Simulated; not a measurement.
# Br10Nb2, r2SCAN: a self-consistent calculation at fixed positions

Program: an electronic-structure code (development build), plane waves with its own PAW datasets. The cell is a known structure type with other elements put in, at an estimated volume. It was generated, and needn't be a real material.

## Input

Lengths are in Å, energies in eV and positions fractional. Keys for the starting density, mixing and convergence are left out.

```yaml
crystal:
  lattice:
    - [6.9267, 0.0, 0.0]
    - [-3.077313, 8.901808, 0.0]
    - [-2.807827, -1.079985, 5.610809]
  atoms:
    - { symbol: Br, position: [0.38835, 0.14923, 0.87292] }
    - { symbol: Br, position: [0.61165, 0.85077, 0.12708] }
    - { symbol: Br, position: [0.18661, 0.44153, 0.92188] }
    - { symbol: Br, position: [0.81339, 0.55847, 0.07812] }
    - { symbol: Br, position: [0.00512, 0.25115, 0.3154] }
    - { symbol: Br, position: [0.99488, 0.74885, 0.6846] }
    - { symbol: Nb, position: [0.22431, 0.22421, 0.10658] }
    - { symbol: Nb, position: [0.77569, 0.77579, 0.89342] }
    - { symbol: Br, position: [0.18927, 0.95452, 0.24832] }
    - { symbol: Br, position: [0.81073, 0.04548, 0.75168] }
    - { symbol: Br, position: [0.59212, 0.33643, 0.46177] }
    - { symbol: Br, position: [0.40788, 0.66357, 0.53823] }
kpoints:
  mp_grid: { grid: [3, 2, 3], shift: [0.0, 0.5, 0.0] }
magnetization:
  spin_polarized: false
scf:
  occupations: { method: fermi_dirac }
  lower_state_search: "off"
hamiltonian:
  pseudopotentials: { kind: paw }
  xc: r2scan
basis:
  ecutwfc: 500
```

## Result

- Free energy: -37067.9272 eV per cell, -3088.9939 eV per atom (its zero depends on the PAW datasets)
- Energy extrapolated to zero smearing: -37067.9270 eV per cell
- Valence electrons: 96
- k-points at the start of the run: 9
- Spin: not polarised

Electrons near each atom are the smooth valence density's integral over a sphere (radii in Å: Br 1.40, Nb 1.40). The spheres may overlap, only waves up to 11 Å⁻¹ are summed, and the values aren't ionic charges.

| Atom | Electrons |
|---|---|
| Br 1 | 6.12 |
| Br 2 | 6.12 |
| Br 3 | 6.12 |
| Br 4 | 6.12 |
| Br 5 | 6.12 |
| Br 6 | 6.12 |
| Nb 7 | 11.27 |
| Nb 8 | 11.27 |
| Br 9 | 6.15 |
| Br 10 | 6.15 |
| Br 11 | 6.13 |
| Br 12 | 6.13 |

Long-wave Fourier components of the smooth valence density, as the integral over the cell of the density times exp(-iG·r), in electrons:

| h k l | d, Å | Re | Im |
|---|---|---|---|
| 0 1 0 | 8.741 | 5.01 | 0.00 |
| 1 -1 0 | 5.937 | 22.5 | 0.00 |
| 1 0 0 | 5.770 | 5.08 | 0.00 |
| 0 0 1 | 5.611 | 18.5 | 0.00 |
| 1 0 -1 | 5.537 | 16.6 | 0.00 |
| 0 1 -1 | 5.189 | 16.8 | 0.00 |
| 1 -1 -1 | 5.086 | 16.4 | 0.00 |
| 0 2 0 | 4.371 | -18.9 | 0.00 |
| 0 1 1 | 4.362 | -8.72 | 0.00 |
| 1 1 -1 | 4.354 | -10.2 | 0.00 |
| 1 -2 0 | 4.349 | 4.62 | 0.00 |
| 1 1 0 | 4.157 | -18.2 | 0.00 |
| 0 2 -1 | 3.815 | -7.62 | 0.00 |
| 1 -2 -1 | 3.756 | -8.87 | 0.00 |

This state isn't known to be the ground state.
